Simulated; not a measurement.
# Be2Si, r2SCAN: a self-consistent calculation at fixed positions

Program: an electronic-structure code (development build), plane waves with its own PAW datasets. The cell is a known structure type with other elements put in, at an estimated volume. It was generated, and needn't be a real material.

## Input

Lengths are in Å, energies in eV and positions fractional. Keys for the starting density, mixing and convergence are left out.

```yaml
crystal:
  lattice:
    - [0.0, 2.636692, 2.636692]
    - [2.636692, 0.0, 2.636692]
    - [2.636692, 2.636692, 0.0]
  atoms:
    - { symbol: Be, position: [0.25, 0.25, 0.25], spin: 0.3333 }
    - { symbol: Be, position: [0.75, 0.75, 0.75], spin: 0.3333 }
    - { symbol: Si, position: [0.0, 0.0, 0.0], spin: 0.3333 }
kpoints:
  mp_grid: { grid: [6, 6, 6], shift: [0.0, 0.0, 0.0] }
magnetization:
  spin_polarized: true
scf:
  occupations: { method: fermi_dirac, width: 0.0931 }
hamiltonian:
  pseudopotentials: { kind: paw }
  xc: r2scan
basis:
  ecutwfc: 500
total_charge: 1.0
```

## Result

- Free energy: -831.2553 eV per cell, -277.0851 eV per atom (its zero depends on the PAW datasets)
- Energy extrapolated to zero smearing: -831.2448 eV per cell
- Valence electrons: 7
- k-points at the start of the run: 16
- Spin: collinear, with every site's spin moment under 0.01 μB

Electrons near each atom are the smooth valence density's integral over a sphere (radii in Å: Be 1.31, Si 1.40). The spheres may overlap, only waves up to 11 Å⁻¹ are summed, and the values aren't ionic charges.

| Atom | Electrons |
|---|---|
| Be 1 | 1.76 |
| Be 2 | 1.76 |
| Si 3 | 3.36 |

Long-wave Fourier components of the smooth valence density, as its integral over the cell times exp(-iG·r), in electrons:

| h k l | d, Å | Re | Im |
|---|---|---|---|
| 0 1 0 | 3.045 | 1.06 | 0.00 |
| 1 0 0 | 3.045 | 1.06 | 0.00 |
| 1 1 1 | 3.045 | 1.06 | 0.00 |
| 0 0 1 | 3.045 | 1.06 | 0.00 |
| 0 1 1 | 2.637 | 0.05 | 0.00 |
| 1 0 1 | 2.637 | 0.05 | 0.00 |
| 1 1 0 | 2.637 | 0.05 | 0.00 |
| 1 -1 0 | 1.864 | -0.13 | 0.00 |
| 0 1 -1 | 1.864 | -0.13 | 0.00 |
| 1 0 -1 | 1.864 | -0.13 | 0.00 |
| 1 2 1 | 1.864 | -0.13 | 0.00 |
| 2 1 1 | 1.864 | -0.13 | 0.00 |
| 1 1 2 | 1.864 | -0.13 | 0.00 |
| 0 2 1 | 1.590 | -0.22 | 0.00 |

This state isn't known to be the ground state.
